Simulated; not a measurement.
# SrO6GeTe, a composed functional: a self-consistent calculation at fixed positions

Program: an electronic-structure code (development build), plane waves with its own PAW datasets. The cell is strained, with displaced atoms. It was generated, and needn't be a real material.

## Input

Lengths are in Å, energies in eV and positions fractional. Keys for the starting density, mixing and convergence are left out.

```yaml
crystal:
  lattice:
    - [2.578428, 4.15977, -0.115123]
    - [-2.468063, 4.096051, -0.116505]
    - [0.001474, -0.142661, 5.412049]
  atoms:
    - { symbol: Sr, position: [0.993243, 0.999215, 0.992412] }
    - { symbol: O, position: [0.354647, 0.636097, 0.300517] }
    - { symbol: O, position: [0.008118, 0.40187, 0.318433] }
    - { symbol: O, position: [0.652157, 0.990549, 0.324519] }
    - { symbol: O, position: [0.944375, 0.670551, 0.693037] }
    - { symbol: O, position: [0.623975, 0.397838, 0.672524] }
    - { symbol: O, position: [0.367148, 0.002866, 0.67842] }
    - { symbol: Ge, position: [0.672394, 0.651329, 0.49864] }
    - { symbol: Te, position: [0.29814, 0.348645, 0.501264] }
kpoints:
  mp_grid: { grid: [3, 3, 2], shift: [0, 0, 0] }
magnetization:
  spin_polarized: false
scf:
  occupations: { method: fermi_dirac, width: 0.0394 }
hamiltonian:
  pseudopotentials: { kind: paw }
  xc: { exchange: pbe, correlation: pbe, exx: { coeff: 0.138 } }
basis:
  ecutwfc: 420
```

## Result

The hybrid ran on the mesh above. Its free energy and density were then corrected to a 4×4×4 mesh, by adding the change that a PBE run showed between the two meshes.

- Free energy: -18224.1863 eV per cell, -2024.9096 eV per atom (its zero depends on the PAW datasets)
- Valence electrons: 76
- k-points at the start of the run: 10
- Spin: not polarised

Electrons near each atom are the smooth valence density's integral over a sphere (radii in Å: Sr 1.40, O 0.95, Ge 1.40, Te 1.40). The spheres may overlap, only waves up to 11 Å⁻¹ are summed, and the values aren't ionic charges.

| Atom | Electrons |
|---|---|
| Sr 1 | 8.08 |
| O 2 | 5.85 |
| O 3 | 6.17 |
| O 4 | 5.79 |
| O 5 | 5.94 |
| O 6 | 5.97 |
| O 7 | 5.88 |
| Ge 8 | 15.92 |
| Te 9 | 16.26 |

Long-wave Fourier components of the smooth valence density, as the integral over the cell of the density times exp(-iG·r), in electrons:

| h k l | d, Å | Re | Im |
|---|---|---|---|
| 0 0 1 | 5.406 | -31.0 | 0.14 |
| 1 0 0 | 4.354 | -5.55 | 0.55 |
| 0 1 0 | 4.254 | -10.5 | 2.36 |
| 1 1 0 | 4.122 | -10.2 | 0.10 |
| 1 0 -1 | 3.437 | 16.3 | 0.29 |
| 0 1 -1 | 3.392 | 18.0 | -1.52 |
| 1 1 -1 | 3.368 | 15.8 | 1.38 |
| 1 0 1 | 3.347 | 12.9 | -0.74 |
| 0 1 1 | 3.296 | 17.6 | 1.00 |
| 1 1 1 | 3.195 | 19.0 | 1.24 |
| 0 0 2 | 2.703 | 4.55 | -0.05 |
| 1 -1 0 | 2.523 | 11.0 | 0.32 |
| 2 1 0 | 2.440 | 6.08 | 2.62 |
| 1 2 0 | 2.388 | 8.47 | 2.47 |

This state isn't known to be the ground state.
